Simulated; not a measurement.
# W2BiCuO8, PBE: a self-consistent calculation at fixed positions

Program: an electronic-structure code (development build), plane waves with its own PAW datasets. The cell is disordered. It was generated, and needn't be a real material.

## Input

Lengths are in Å, energies in eV and positions fractional. Keys for the starting density, mixing and convergence are left out.

```yaml
crystal:
  lattice:
    - [5.659017, -1.027528, 0.705618]
    - [0.678644, 4.951552, -0.557811]
    - [0.413231, -0.54763, 5.827966]
  atoms:
    - { symbol: W, position: [0.447328, 0.933405, 0.097663] }
    - { symbol: W, position: [0.069582, 0.331314, 0.352548] }
    - { symbol: Bi, position: [0.751541, 0.786559, 0.394911] }
    - { symbol: Cu, position: [0.718647, 0.245309, 0.762263] }
    - { symbol: O, position: [0.621428, 0.303628, 0.399013] }
    - { symbol: O, position: [0.752974, 0.696453, 0.780609] }
    - { symbol: O, position: [0.172305, 0.474281, 0.758935] }
    - { symbol: O, position: [0.059669, 0.714521, 0.039538] }
    - { symbol: O, position: [0.904734, 0.983172, 0.952109] }
    - { symbol: O, position: [0.05298, 0.786932, 0.63521] }
    - { symbol: O, position: [0.357025, 0.867443, 0.687793] }
    - { symbol: O, position: [0.396699, 0.428251, 0.026679] }
kpoints:
  mp_grid: { grid: [3, 4, 3], shift: [0.5, 0.0, 0.5] }
magnetization:
  spin_polarized: false
scf:
  occupations: { method: fermi_dirac }
  lower_state_search: "off"
hamiltonian:
  pseudopotentials: { kind: paw }
  xc: pbe
basis:
  ecutwfc: 420
```

## Result

- Free energy: -44299.5267 eV per cell, -3691.6272 eV per atom (its zero depends on the PAW datasets)
- Energy extrapolated to zero smearing: -44299.3515 eV per cell
- Valence electrons: 110
- k-points at the start of the run: 19
- Spin: not polarised

Electrons near each atom are the smooth valence density's integral over a sphere (radii in Å: W 1.40, Bi 1.40, Cu 1.40, O 0.95). The spheres may overlap, only waves up to 11 Å⁻¹ are summed, and the values aren't ionic charges.

| Atom | Electrons |
|---|---|
| W 1 | 11.69 |
| W 2 | 11.74 |
| Bi 3 | 12.71 |
| Cu 4 | 18.16 |
| O 5 | 5.39 |
| O 6 | 5.43 |
| O 7 | 5.22 |
| O 8 | 5.34 |
| O 9 | 5.32 |
| O 10 | 5.31 |
| O 11 | 5.32 |
| O 12 | 5.37 |

Long-wave Fourier components of the smooth valence density, as the integral over the cell of the density times exp(-iG·r), in electrons:

| h k l | d, Å | Re | Im |
|---|---|---|---|
| 1 0 0 | 5.669 | 1.85 | 16.7 |
| 0 0 1 | 5.643 | 1.38 | 10.7 |
| 0 1 0 | 4.934 | 2.91 | 0.66 |
| 1 0 1 | 4.470 | -17.5 | -7.97 |
| 0 1 -1 | 4.111 | 1.14 | 3.48 |
| 1 -1 0 | 3.754 | -13.5 | 1.55 |
| 1 1 0 | 3.690 | -0.59 | 10.6 |
| 1 0 -1 | 3.652 | 3.33 | -8.88 |
| 1 -1 1 | 3.613 | 3.58 | -15.3 |
| 0 1 1 | 3.414 | 9.59 | 0.85 |
| 1 1 -1 | 3.101 | 13.5 | -15.2 |
| 1 1 1 | 3.076 | -0.86 | 26.2 |
| 2 0 0 | 2.835 | -9.10 | -7.19 |
| 0 0 2 | 2.821 | -11.0 | 7.36 |

This state isn't known to be the ground state.
